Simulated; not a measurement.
# CoF3Rb, PBE +U: a self-consistent calculation at fixed positions

Program: an electronic-structure code (development build), plane waves with its own PAW datasets. The cell is a known structure type with other elements put in, at an estimated volume. It was generated, and needn't be a real material.

## Input

Lengths are in Å, energies in eV and positions fractional. Keys for the starting density, mixing and convergence are left out.

```yaml
crystal:
  lattice:
    - [4.01409157, 0.0, 0.0]
    - [0.0, 4.01409157, 0.0]
    - [0.0, 0.0, 4.01409157]
  atoms:
    - { symbol: Co, position: [0.0, 0.0, 0.0], spin: 3.0 }
    - { symbol: F, position: [0.5, 0.0, 0.0] }
    - { symbol: F, position: [0.0, 0.5, 0.0] }
    - { symbol: F, position: [0.0, 0.0, 0.5] }
    - { symbol: Rb, position: [0.5, 0.5, 0.5] }
kpoints:
  mp_grid: { grid: [5, 5, 5], shift: [0.5, 0.5, 0.5] }
magnetization:
  spin_polarized: true
scf:
  occupations: { method: fermi_dirac }
hamiltonian:
  pseudopotentials: { kind: paw }
  xc: pbe
  hubbard:
    sites: [{ species: Co, l: d, u_eff: 5.58 }]
    projectors: all-electron-ortho-atomic
basis:
  ecutwfc: 420
```

## Result

- Free energy: -10820.0746 eV per cell, -2164.0149 eV per atom (its zero depends on the PAW datasets)
- Energy extrapolated to zero smearing: -10820.0746 eV per cell
- Valence electrons: 47
- k-points at the start of the run: 63 (the crystal's symmetry wasn't imposed)
- Spin: collinear
- Total spin moment of the cell: about 3.0 μB

Electrons near each atom are the smooth valence density's integral over a sphere (radii in Å: Co 1.39, F 0.96, Rb 1.40). The spheres may overlap, only waves up to 11 Å⁻¹ are summed, and the values aren't ionic charges. The spin moments are the program's own, from other spheres that don't overlap.

| Atom | Electrons | Spin moment, μB |
|---|---|---|
| Co 1 | 16.60 | 2.63 |
| F 2 | 6.77 | 0.05 |
| F 3 | 6.77 | 0.05 |
| F 4 | 6.77 | 0.05 |
| Rb 5 | 7.47 | 0.00 |

Eigenvalues of the Hubbard occupation matrices (spin up; spin down):

- Co 1 3d: 1.00 1.00 1.00 1.00 1.00; 0.03 0.08 0.08 1.00 1.00

Long-wave Fourier components of the smooth valence density, as its integral over the cell times exp(-iG·r), in electrons:

| h k l | d, Å | Re | Im |
|---|---|---|---|
| 0 0 1 | 4.014 | 14.4 | 0.00 |
| 0 1 0 | 4.014 | 14.4 | 0.00 |
| 1 0 0 | 4.014 | 14.4 | 0.00 |
| 0 1 1 | 2.838 | 10.6 | 0.00 |
| 0 1 -1 | 2.838 | 10.6 | 0.00 |
| 1 0 1 | 2.838 | 10.6 | 0.00 |
| 1 0 -1 | 2.838 | 10.6 | 0.00 |
| 1 1 0 | 2.838 | 10.6 | 0.00 |
| 1 -1 0 | 2.838 | 10.6 | 0.00 |
| 1 1 1 | 2.317 | -5.86 | 0.00 |
| 1 1 -1 | 2.317 | -5.86 | 0.00 |
| 1 -1 1 | 2.317 | -5.81 | 0.00 |
| 1 -1 -1 | 2.317 | -5.86 | 0.00 |
| 0 0 2 | 2.007 | 23.5 | 0.00 |

This state isn't known to be the ground state.
